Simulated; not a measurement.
# Pd5La, r2SCAN: a self-consistent calculation at fixed positions

Program: an electronic-structure code (development build), plane waves with its own PAW datasets. The cell is strained, with displaced atoms. It was generated, and needn't be a real material.

## Input

Lengths are in Å, energies in eV and positions fractional. Keys for the starting density, mixing and convergence are left out.

```yaml
crystal:
  lattice:
    - [2.696538, 4.756145, -0.060887]
    - [-2.621995, 4.713107, -0.110015]
    - [0.041073, -0.082492, 4.520068]
  atoms:
    - { symbol: Pd, position: [0.315079, 0.341093, 0.014996] }
    - { symbol: Pd, position: [0.670379, 0.674084, 0.991924] }
    - { symbol: Pd, position: [0.487644, 0.49702, 0.505481] }
    - { symbol: Pd, position: [0.4671, 0.974892, 0.491316] }
    - { symbol: Pd, position: [0.996152, 0.478328, 0.5077] }
    - { symbol: La, position: [0.955644, 0.018483, 0.999235] }
kpoints:
  mp_grid: { grid: [4, 4, 4], shift: [0.5, 0.0, 0.5] }
magnetization:
  spin_polarized: false
scf:
  occupations: { method: cold, width: 0.2231 }
  lower_state_search: "off"
hamiltonian:
  pseudopotentials: { kind: paw }
  xc: r2scan
basis:
  ecutwfc: 500
```

## Result

- Free energy: -41196.6710 eV per cell, -6866.1118 eV per atom (its zero depends on the PAW datasets)
- Energy extrapolated to zero smearing: -41196.6715 eV per cell
- Valence electrons: 101
- k-points at the start of the run: 32
- Spin: not polarised

Electrons near each atom are the smooth valence density's integral over a sphere (radii in Å: Pd 1.40, La 1.40). The spheres may overlap, only waves up to 11 Å⁻¹ are summed, and the values aren't ionic charges.

| Atom | Electrons |
|---|---|
| Pd 1 | 17.36 |
| Pd 2 | 17.39 |
| Pd 3 | 17.36 |
| Pd 4 | 17.41 |
| Pd 5 | 17.38 |
| La 6 | 8.12 |

Long-wave Fourier components of the smooth valence density, as the integral over the cell of the density times exp(-iG·r), in electrons:

| h k l | d, Å | Re | Im |
|---|---|---|---|
| 1 1 0 | 4.732 | -23.8 | -5.14 |
| 1 0 0 | 4.669 | -21.1 | -2.57 |
| 0 1 0 | 4.603 | -23.1 | -0.06 |
| 0 0 1 | 4.517 | -8.03 | -0.19 |
| 1 1 -1 | 3.329 | 0.88 | 5.25 |
| 0 1 -1 | 3.280 | 5.93 | 1.40 |
| 1 0 -1 | 3.249 | 7.31 | 2.97 |
| 1 0 1 | 3.244 | 3.80 | 5.00 |
| 1 1 1 | 3.209 | 3.30 | 6.65 |
| 0 1 1 | 3.171 | 3.02 | -1.22 |
| 2 1 0 | 2.733 | 12.0 | 4.27 |
| 1 2 0 | 2.694 | 14.6 | -4.36 |
| 1 -1 0 | 2.659 | 13.2 | 4.41 |
| 2 2 0 | 2.366 | 20.0 | 11.6 |

This state isn't known to be the ground state.
